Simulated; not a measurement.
# TbRh2B2, a composed functional: a self-consistent calculation at fixed positions

Program: an electronic-structure code (development build), plane waves with its own PAW datasets. The cell is a known structure type with other elements put in, at an estimated volume. It was generated, and needn't be a real material.

## Input

Lengths are in Å, energies in eV and positions fractional. Keys for the starting density, mixing and convergence are left out.

```yaml
crystal:
  lattice:
    - [0.0, 3.60813, 0.0]
    - [3.60813, 0.0, 0.0]
    - [1.804065, 1.804065, -4.822208]
  atoms:
    - { symbol: Tb, position: [0.0, 0.0, 0.0] }
    - { symbol: Rh, position: [0.75, 0.25, 0.5] }
    - { symbol: Rh, position: [0.25, 0.75, 0.5] }
    - { symbol: B, position: [0.375, 0.375, 0.25] }
    - { symbol: B, position: [0.625, 0.625, 0.75] }
kpoints:
  mp_grid: { grid: [5, 5, 4], shift: [0.5, 0.5, 0.0] }
magnetization:
  spin_polarized: false
scf:
  occupations: { method: fermi_dirac }
  lower_state_search: "off"
hamiltonian:
  pseudopotentials: { kind: paw }
  xc: { exchange: { rpbe: 0.69, b88: 0.31 }, correlation: pbesol }
basis:
  ecutwfc: 420
```

## Result

- Free energy: -23129.0080 eV per cell, -4625.8016 eV per atom (its zero depends on the PAW datasets)
- Energy extrapolated to zero smearing: -23128.6039 eV per cell
- Valence electrons: 59
- k-points at the start of the run: 33
- Spin: not polarised

Electrons near each atom are the smooth valence density's integral over a sphere (radii in Å: Tb 1.40, Rh 1.40, B 1.15). The spheres may overlap, only waves up to 11 Å⁻¹ are summed, and the values aren't ionic charges.

| Atom | Electrons |
|---|---|
| Tb 1 | 17.03 |
| Rh 2 | 16.94 |
| Rh 3 | 16.94 |
| B 4 | 2.97 |
| B 5 | 2.97 |

Long-wave Fourier components of the smooth valence density, as its integral over the cell times exp(-iG·r), in electrons:

| h k l | d, Å | Re | Im |
|---|---|---|---|
| 0 0 1 | 4.822 | -12.9 | 0.00 |
| 0 1 0 | 3.379 | 10.4 | 0.00 |
| 0 1 1 | 3.379 | 10.4 | 0.00 |
| 1 0 0 | 3.379 | 10.4 | 0.00 |
| 1 0 1 | 3.379 | 10.4 | 0.00 |
| 1 1 1 | 2.551 | -6.17 | 0.00 |
| 1 -1 0 | 2.551 | -6.17 | 0.00 |
| 0 0 2 | 2.411 | 24.8 | 0.00 |
| 0 1 2 | 2.400 | 10.8 | 0.00 |
| 0 1 -1 | 2.400 | 10.8 | 0.00 |
| 1 0 2 | 2.400 | 10.8 | 0.00 |
| 1 0 -1 | 2.400 | 10.8 | 0.00 |
| 1 1 0 | 2.255 | 24.7 | 0.00 |
| 1 1 2 | 2.255 | 24.7 | 0.00 |

This state isn't known to be the ground state.
